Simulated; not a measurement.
# Li2Pt4LaO6Ba2Ru, a composed functional: a self-consistent calculation at fixed positions

Program: an electronic-structure code (development build), plane waves with its own PAW datasets. The cell is a stack of two films. It was generated, and needn't be a real material.

## Input

Lengths are in Å, energies in eV and positions fractional. Keys for the starting density, mixing and convergence are left out.

```yaml
crystal:
  lattice:
    - [5.802085, 0.001867, -0.00484]
    - [2.887723, -5.02725, 0.003315]
    - [-0.008794, -0.012003, 10.552237]
  atoms:
    - { symbol: Li, position: [0.230681, 0.913636, 0.073902] }
    - { symbol: Li, position: [0.546713, 0.260534, 0.169238] }
    - { symbol: Pt, position: [0.057393, 0.769287, 0.305598] }
    - { symbol: Pt, position: [0.556445, 0.755494, 0.30909] }
    - { symbol: Pt, position: [0.050236, 0.264169, 0.304796] }
    - { symbol: Pt, position: [0.885374, 0.592305, 0.115566] }
    - { symbol: La, position: [0.144272, 0.735779, 0.745681] }
    - { symbol: O, position: [0.329028, 0.901614, 0.583854] }
    - { symbol: O, position: [0.935706, 0.597471, 0.903474] }
    - { symbol: O, position: [0.471888, 0.599584, 0.907827] }
    - { symbol: O, position: [0.798193, 0.899806, 0.584361] }
    - { symbol: Ba, position: [0.48265, 0.069523, 0.879295] }
    - { symbol: Ba, position: [0.797746, 0.426509, 0.606943] }
    - { symbol: Ru, position: [0.469076, 0.084542, 0.474214] }
    - { symbol: O, position: [0.337058, 0.35403, 0.619287] }
    - { symbol: O, position: [0.939459, 0.138608, 0.870476] }
kpoints:
  mp_grid: { grid: [4, 4, 2], shift: [0.0, 0.0, 0.5] }
magnetization:
  spin_polarized: false
scf:
  occupations: { method: fermi_dirac }
  lower_state_search: "off"
hamiltonian:
  pseudopotentials: { kind: paw }
  xc: { exchange: r2scan, correlation: pbe }
total_charge: 1
basis:
  ecutwfc: 500
```

## Result

- Free energy: -78051.7526 eV per cell, -4878.2345 eV per atom (its zero depends on the PAW datasets)
- Energy extrapolated to zero smearing: -78051.4793 eV per cell
- Valence electrons: 160
- k-points at the start of the run: 16
- Spin: not polarised

Electrons near each atom are the smooth valence density's integral over a sphere (radii in Å: Li 1.40, Pt 1.40, La 1.40, O 0.95, Ba 1.40, Ru 1.40). The spheres may overlap, only waves up to 11 Å⁻¹ are summed, and the values aren't ionic charges.

| Atom | Electrons |
|---|---|
| Li 1 | 2.41 |
| Li 2 | 2.24 |
| Pt 3 | 16.67 |
| Pt 4 | 16.87 |
| Pt 5 | 16.81 |
| Pt 6 | 16.75 |
| La 7 | 8.28 |
| O 8 | 5.59 |
| O 9 | 5.49 |
| O 10 | 5.48 |
| O 11 | 5.58 |
| Ba 12 | 7.32 |
| Ba 13 | 7.32 |
| Ru 14 | 15.06 |
| O 15 | 5.61 |
| O 16 | 5.46 |

Long-wave Fourier components of the smooth valence density, as its integral over the cell times exp(-iG·r), in electrons:

| h k l | d, Å | Re | Im |
|---|---|---|---|
| 0 0 1 | 10.552 | -17.7 | -23.4 |
| 0 0 2 | 5.276 | -15.9 | 15.5 |
| 1 0 0 | 5.032 | 11.7 | -0.47 |
| 0 1 0 | 5.028 | 1.12 | 21.3 |
| 1 1 0 | 5.019 | -27.5 | -10.1 |
| 1 0 -1 | 4.547 | 11.1 | 23.8 |
| 0 1 1 | 4.543 | -8.23 | 11.0 |
| 1 0 1 | 4.537 | 19.3 | -4.12 |
| 0 1 -1 | 4.535 | -32.2 | 2.80 |
| 1 1 -1 | 4.533 | 20.3 | -18.8 |
| 1 1 1 | 4.532 | -10.6 | 15.4 |
| 1 0 -2 | 3.646 | -30.0 | 8.56 |
| 0 1 2 | 3.644 | 7.52 | -0.03 |
| 1 1 -2 | 3.637 | -20.3 | -0.76 |

This state isn't known to be the ground state.
